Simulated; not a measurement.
# Th4Se8, a composed functional: a self-consistent calculation at fixed positions

Program: an electronic-structure code (development build), plane waves with its own PAW datasets. The cell is a known structure type with other elements put in, at an estimated volume, with no exact symmetry. It was generated, and needn't be a real material.

## Input

Lengths are in Å, energies in eV and positions fractional. Keys for the starting density, mixing and convergence are left out.

```yaml
crystal:
  lattice:
    - [9.06034614, -0.02589538, -0.04816669]
    - [-0.02182671, 7.73961049, 0.01812938]
    - [-0.02385101, 0.01065141, 4.4332335]
  atoms:
    - { symbol: Th, position: [0.1232, 0.251055, 0.29174] }
    - { symbol: Th, position: [0.871016, 0.765715, 0.743163] }
    - { symbol: Th, position: [0.620697, 0.252649, 0.766895] }
    - { symbol: Th, position: [0.369695, 0.756496, 0.259579] }
    - { symbol: Se, position: [0.054302, 0.845418, 0.243813] }
    - { symbol: Se, position: [0.931258, 0.152047, 0.757762] }
    - { symbol: Se, position: [0.566158, 0.636827, 0.719664] }
    - { symbol: Se, position: [0.439619, 0.357287, 0.244678] }
    - { symbol: Se, position: [0.82883, 0.453636, 0.264185] }
    - { symbol: Se, position: [0.181414, 0.557662, 0.764483] }
    - { symbol: Se, position: [0.319587, 0.017675, 0.747624] }
    - { symbol: Se, position: [0.677845, 0.963295, 0.264294] }
kpoints:
  mp_grid: { grid: [2, 3, 4], shift: [0.5, 0.0, 0.0] }
magnetization:
  spin_polarized: false
scf:
  occupations: { method: fermi_dirac }
  lower_state_search: "off"
hamiltonian:
  pseudopotentials: { kind: paw }
  xc: { exchange: r2scan, correlation: pbesol }
basis:
  ecutwfc: 500
```

## Result

- Free energy: -96938.7054 eV per cell, -8078.2255 eV per atom (its zero depends on the PAW datasets)
- Energy extrapolated to zero smearing: -96938.7050 eV per cell
- Valence electrons: 176
- k-points at the start of the run: 12
- Spin: not polarised

Electrons near each atom are the smooth valence density's integral over a sphere (radii in Å: Th 1.40, Se 1.40). The spheres may overlap, only waves up to 11 Å⁻¹ are summed, and the values aren't ionic charges.

| Atom | Electrons |
|---|---|
| Th 1 | 8.38 |
| Th 2 | 8.43 |
| Th 3 | 8.41 |
| Th 4 | 8.42 |
| Se 5 | 15.33 |
| Se 6 | 15.31 |
| Se 7 | 15.29 |
| Se 8 | 15.30 |
| Se 9 | 15.11 |
| Se 10 | 15.12 |
| Se 11 | 15.16 |
| Se 12 | 15.14 |

Long-wave Fourier components of the smooth valence density, as the integral over the cell of the density times exp(-iG·r), in electrons:

| h k l | d, Å | Re | Im |
|---|---|---|---|
| 1 0 0 | 9.060 | 0.53 | 1.11 |
| 0 1 0 | 7.739 | 0.18 | 2.55 |
| 1 -1 0 | 5.901 | 4.01 | -0.20 |
| 1 1 0 | 5.868 | 12.4 | 0.84 |
| 2 0 0 | 4.530 | 4.86 | 1.85 |
| 0 0 1 | 4.433 | -4.03 | 0.01 |
| 1 0 -1 | 3.999 | -7.89 | -1.50 |
| 1 0 1 | 3.965 | 11.7 | -3.24 |
| 2 -1 0 | 3.919 | -17.6 | 3.73 |
| 2 1 0 | 3.900 | 13.0 | -0.80 |
| 0 2 0 | 3.870 | 7.40 | 2.98 |
| 0 1 1 | 3.854 | -1.57 | -0.68 |
| 0 1 -1 | 3.839 | 2.74 | -2.26 |
| 1 -2 0 | 3.566 | -1.63 | 0.71 |

This state isn't known to be the ground state.
